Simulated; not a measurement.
# Ni2O8Cr4, r2SCAN: a self-consistent calculation at fixed positions

Program: an electronic-structure code (development build), plane waves with its own PAW datasets. The cell is disordered. It was generated, and needn't be a real material.

## Input

Lengths are in Å, energies in eV and positions fractional. Keys for the starting density, mixing and convergence are left out.

```yaml
crystal:
  lattice:
    - [5.613622, 0.056683, -1.261724]
    - [0.535999, 4.740066, 0.317818]
    - [-0.266635, 0.076936, 5.714985]
  atoms:
    - { symbol: Ni, position: [0.58654, 0.644985, 0.482939] }
    - { symbol: Ni, position: [0.820727, 0.812505, 0.176738] }
    - { symbol: O, position: [0.53644, 0.241435, 0.768066] }
    - { symbol: O, position: [0.462952, 0.078306, 0.457542] }
    - { symbol: O, position: [0.438903, 0.823801, 0.115744] }
    - { symbol: O, position: [0.595386, 0.433099, 0.163526] }
    - { symbol: O, position: [0.630881, 0.592934, 0.89097] }
    - { symbol: O, position: [0.352593, 0.178093, 0.146981] }
    - { symbol: O, position: [0.224375, 0.877283, 0.279028] }
    - { symbol: O, position: [0.953523, 0.687414, 0.600444] }
    - { symbol: Cr, position: [0.839711, 0.152877, 0.515155] }
    - { symbol: Cr, position: [0.183473, 0.4393, 0.415275] }
    - { symbol: Cr, position: [0.951502, 0.263593, 0.985894] }
    - { symbol: Cr, position: [0.291496, 0.87832, 0.715784] }
kpoints:
  mp_grid: { grid: [3, 4, 4], shift: [0.5, 0.0, 0.5] }
magnetization:
  spin_polarized: false
scf:
  occupations: { method: fermi_dirac }
  lower_state_search: "off"
hamiltonian:
  pseudopotentials: { kind: paw }
  xc: r2scan
basis:
  ecutwfc: 500
```

## Result

- Free energy: -29736.9328 eV per cell, -2124.0666 eV per atom (its zero depends on the PAW datasets)
- Energy extrapolated to zero smearing: -29736.6460 eV per cell
- Valence electrons: 140
- k-points at the start of the run: 24
- Spin: not polarised

Electrons near each atom are the smooth valence density's integral over a sphere (radii in Å: Ni 1.38, O 0.95, Cr 1.40). The spheres may overlap, only waves up to 11 Å⁻¹ are summed, and the values aren't ionic charges.

| Atom | Electrons |
|---|---|
| Ni 1 | 17.74 |
| Ni 2 | 17.49 |
| O 3 | 5.43 |
| O 4 | 5.58 |
| O 5 | 5.52 |
| O 6 | 5.44 |
| O 7 | 5.51 |
| O 8 | 5.46 |
| O 9 | 5.53 |
| O 10 | 5.57 |
| Cr 11 | 13.13 |
| Cr 12 | 13.19 |
| Cr 13 | 12.92 |
| Cr 14 | 13.09 |

Long-wave Fourier components of the smooth valence density, as the integral over the cell of the density times exp(-iG·r), in electrons:

| h k l | d, Å | Re | Im |
|---|---|---|---|
| 1 0 0 | 5.503 | -8.02 | 11.2 |
| 0 0 1 | 5.487 | -17.7 | -15.7 |
| 0 1 0 | 4.728 | 1.69 | 11.2 |
| 1 0 -1 | 4.561 | 1.42 | 7.78 |
| 1 1 0 | 3.840 | -0.38 | -18.1 |
| 0 1 1 | 3.787 | 12.9 | -5.01 |
| 1 0 1 | 3.442 | 12.3 | 1.71 |
| 0 1 -1 | 3.407 | -1.37 | -7.69 |
| 1 -1 0 | 3.377 | 8.87 | 5.64 |
| 1 1 -1 | 3.313 | -14.1 | -19.7 |
| 1 -1 -1 | 3.252 | -4.32 | 10.3 |
| 1 1 1 | 3.001 | 8.51 | 9.46 |
| 2 0 -1 | 2.785 | 1.80 | 4.99 |
| 1 0 -2 | 2.778 | -5.07 | 18.1 |

This state isn't known to be the ground state. Spin polarisation was switched off, and a magnetic state may lie much lower.
